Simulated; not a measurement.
# Ag2S2, a composed functional: a self-consistent calculation at fixed positions

Program: an electronic-structure code (development build), plane waves with its own PAW datasets. The cell is a known structure type with other elements put in, then strained and with its atoms displaced. It was generated, and needn't be a real material.

## Input

Lengths are in Å, energies in eV and positions fractional. Keys for the starting density, mixing and convergence are left out.

```yaml
crystal:
  lattice:
    - [2.069647, 3.419049, -0.03592]
    - [-1.932292, 3.339747, -0.063535]
    - [0.045067, -0.093711, 6.495666]
  atoms:
    - { symbol: Ag, position: [0.665701, 0.677727, 0.005281] }
    - { symbol: Ag, position: [0.335792, 0.326655, 0.498912] }
    - { symbol: S, position: [0.679148, 0.658, 0.375208] }
    - { symbol: S, position: [0.345934, 0.33411, 0.864525] }
kpoints:
  mp_grid: { grid: [3, 3, 2], shift: [0, 0, 0] }
magnetization:
  spin_polarized: false
scf:
  occupations: { method: fermi_dirac }
hamiltonian:
  pseudopotentials: { kind: paw }
  xc: { preset: r2scan0, exx: 0.329 }
basis:
  ecutwfc: 500
```

## Result

The hybrid ran on the mesh above. Its free energy and density were then corrected to a 5×5×3 mesh, by adding the change that an r2SCAN run showed between the two meshes.

- Free energy: -17015.9352 eV per cell, -4253.9838 eV per atom (its zero depends on the PAW datasets)
- Valence electrons: 50
- k-points at the start of the run: 10
- Spin: not polarised

Electrons near each atom are the smooth valence density's integral over a sphere (radii in Å: Ag 1.40, S 1.32). The spheres may overlap, only waves up to 11 Å⁻¹ are summed, and the values aren't ionic charges.

| Atom | Electrons |
|---|---|
| Ag 1 | 18.19 |
| Ag 2 | 18.25 |
| S 3 | 5.37 |
| S 4 | 5.34 |

Long-wave Fourier components of the smooth valence density, as its integral over the cell times exp(-iG·r), in electrons:

| h k l | d, Å | Re | Im |
|---|---|---|---|
| 0 0 1 | 6.493 | -0.25 | -0.45 |
| 1 0 0 | 3.504 | -17.4 | 0.33 |
| 0 1 0 | 3.382 | -15.5 | 0.09 |
| 1 1 0 | 3.376 | -17.6 | 0.42 |
| 0 0 2 | 3.247 | 26.2 | 5.11 |
| 1 0 -1 | 3.087 | -3.75 | 19.0 |
| 1 0 1 | 3.080 | 3.56 | 18.9 |
| 0 1 -1 | 3.033 | -3.10 | 19.4 |
| 1 1 -1 | 3.032 | 3.49 | -18.7 |
| 0 1 1 | 2.966 | 3.88 | 19.6 |
| 1 1 1 | 2.960 | -3.66 | -17.7 |
| 1 0 -2 | 2.384 | -11.0 | 1.40 |
| 1 0 2 | 2.378 | -9.81 | -0.99 |
| 1 1 -2 | 2.376 | -10.3 | 1.14 |

This state isn't known to be the ground state.
